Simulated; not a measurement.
# Bi2Hg3Cl8S2, PBE: a self-consistent calculation at fixed positions

Program: an electronic-structure code (development build), plane waves with its own PAW datasets. The cell is a slab in vacuum. It was generated, and needn't be a real material.

## Input

Lengths are in Å, energies in eV and positions fractional. Keys for the starting density, mixing and convergence are left out.

```yaml
crystal:
  lattice:
    - [7.343612, 0.0, 0.0]
    - [3.604391, -6.288725, 0.0]
    - [0.0, 0.0, 24.10711714]
  atoms:
    - { symbol: Bi, position: [0.492348, 0.582415, 0.64740703] }
    - { symbol: Bi, position: [0.902243, 0.865171, 0.58883371] }
    - { symbol: Hg, position: [0.404461, 0.905768, 0.44899055] }
    - { symbol: Hg, position: [0.375906, 0.374001, 0.45021543] }
    - { symbol: Hg, position: [0.851683, 0.430142, 0.45477404] }
    - { symbol: Cl, position: [0.193677, 0.459582, 0.62117164] }
    - { symbol: Cl, position: [0.203186, 0.969372, 0.61748643] }
    - { symbol: Cl, position: [0.038586, 0.099153, 0.35832216] }
    - { symbol: Cl, position: [0.685376, 0.220965, 0.54986679] }
    - { symbol: Cl, position: [0.659869, 0.720292, 0.54617479] }
    - { symbol: Cl, position: [0.085028, 0.510297, 0.35259297] }
    - { symbol: Cl, position: [0.662786, 0.016152, 0.40143965] }
    - { symbol: Cl, position: [0.047924, 0.836778, 0.49237881] }
    - { symbol: S, position: [0.189444, 0.227809, 0.49019001] }
    - { symbol: S, position: [0.562231, 0.556026, 0.40203399] }
kpoints:
  mp_grid: { grid: [3, 3, 1], shift: [0.0, 0.0, 0.0] }
magnetization:
  spin_polarized: false
scf:
  occupations: { method: fermi_dirac }
  lower_state_search: "off"
hamiltonian:
  pseudopotentials: { kind: paw }
  xc: pbe
efield:
  axis: 3
  dipole_correction: true
basis:
  ecutwfc: 420
```

## Result

- Free energy: -76676.7502 eV per cell, -5111.7833 eV per atom (its zero depends on the PAW datasets)
- Energy extrapolated to zero smearing: -76676.5634 eV per cell
- Valence electrons: 158
- k-points at the start of the run: 5
- Spin: not polarised

Electrons near each atom are the smooth valence density's integral over a sphere (radii in Å: Bi 1.40, Hg 1.40, Cl 1.28, S 1.32). The spheres may overlap, only waves up to 11 Å⁻¹ are summed, and the values aren't ionic charges.

| Atom | Electrons |
|---|---|
| Bi 1 | 12.59 |
| Bi 2 | 12.70 |
| Hg 3 | 18.65 |
| Hg 4 | 18.58 |
| Hg 5 | 18.74 |
| Cl 6 | 6.15 |
| Cl 7 | 6.16 |
| Cl 8 | 5.97 |
| Cl 9 | 6.23 |
| Cl 10 | 6.18 |
| Cl 11 | 5.98 |
| Cl 12 | 6.12 |
| Cl 13 | 6.17 |
| S 14 | 5.58 |
| S 15 | 5.33 |

Long-wave Fourier components of the smooth valence density, as its integral over the cell times exp(-iG·r), in electrons:

| h k l | d, Å | Re | Im |
|---|---|---|---|
| 0 0 1 | 24.107 | -133 | -3.94 |
| 0 0 2 | 12.054 | 74.8 | 12.0 |
| 0 0 3 | 8.036 | -16.4 | -24.2 |
| 1 0 0 | 6.371 | -9.76 | -6.55 |
| 1 1 0 | 6.312 | 2.53 | -8.05 |
| 0 1 0 | 6.289 | -12.3 | 3.05 |
| 1 0 1 | 6.160 | 7.58 | 0.94 |
| 1 0 -1 | 6.160 | 10.3 | 6.41 |
| 1 1 1 | 6.106 | -4.63 | 19.7 |
| 1 1 -1 | 6.106 | 6.90 | -5.80 |
| 0 1 1 | 6.085 | -5.82 | -1.37 |
| 0 1 -1 | 6.085 | 22.3 | 0.09 |
| 0 0 4 | 6.027 | -15.8 | 36.6 |
| 1 0 2 | 5.633 | -2.67 | -1.76 |

This state isn't known to be the ground state.
